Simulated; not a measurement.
# AgBiSe2, HSE06: a self-consistent calculation at fixed positions

Program: an electronic-structure code (development build), plane waves with its own PAW datasets. The cell matches entry 9011022 of the Crystallography Open Database, at 1.013 times its volume per atom.

## Input

Lengths are in Å, energies in eV and positions fractional. Keys for the starting density, mixing and convergence are left out.

```yaml
crystal:
  lattice:
    - [1.240342, -3.994535, 0.0]
    - [0.0, 2.189828, -3.563626]
    - [5.812087, 3.994535, 0.0]
  atoms:
    - { symbol: Ag, position: [0.0, 0.0, 0.0] }
    - { symbol: Bi, position: [0.5, 0.5, 0.5] }
    - { symbol: Se, position: [0.26, 0.74, 0.78] }
    - { symbol: Se, position: [0.74, 0.26, 0.22] }
kpoints:
  mp_grid: { grid: [3, 3, 2], shift: [0, 0, 0] }
magnetization:
  spin_polarized: false
scf:
  occupations: { method: fermi_dirac }
hamiltonian:
  pseudopotentials: { kind: paw }
  xc: hse06
basis:
  ecutwfc: 420
```

## Result

The hybrid ran on the mesh above. Its free energy and density were then corrected to a 5×5×3 mesh, by adding the change that a PBE run showed between the two meshes.

- Free energy: -30936.1379 eV per cell, -7734.0345 eV per atom (its zero depends on the PAW datasets)
- Valence electrons: 66
- k-points at the start of the run: 8
- Spin: not polarised

Electrons near each atom are the smooth valence density's integral over a sphere (radii in Å: Ag 1.40, Bi 1.40, Se 1.40). The spheres may overlap, only waves up to 11 Å⁻¹ are summed, and the values aren't ionic charges.

| Atom | Electrons |
|---|---|
| Ag 1 | 17.96 |
| Bi 2 | 12.53 |
| Se 3 | 14.97 |
| Se 4 | 14.97 |

Long-wave Fourier components of the smooth valence density, as its integral over the cell times exp(-iG·r), in electrons:

| h k l | d, Å | Re | Im |
|---|---|---|---|
| 0 0 1 | 6.626 | 10.1 | 0.00 |
| 0 1 0 | 3.564 | 3.43 | 0.00 |
| 1 0 0 | 3.564 | 3.43 | 0.00 |
| 1 -1 -1 | 3.564 | 3.44 | 0.00 |
| 1 0 -1 | 3.403 | -0.74 | 0.00 |
| 0 1 1 | 3.403 | -0.74 | 0.00 |
| 1 -1 0 | 3.403 | -0.74 | 0.00 |
| 0 0 2 | 3.313 | 0.58 | 0.00 |
| 0 1 -1 | 2.927 | 40.8 | 0.00 |
| 1 0 1 | 2.927 | 40.8 | 0.00 |
| 1 -1 -2 | 2.927 | 40.8 | 0.00 |
| 0 1 2 | 2.678 | -1.43 | 0.00 |
| 1 0 -2 | 2.678 | -1.43 | 0.00 |
| 1 -1 1 | 2.678 | -1.43 | 0.00 |

This state isn't known to be the ground state.
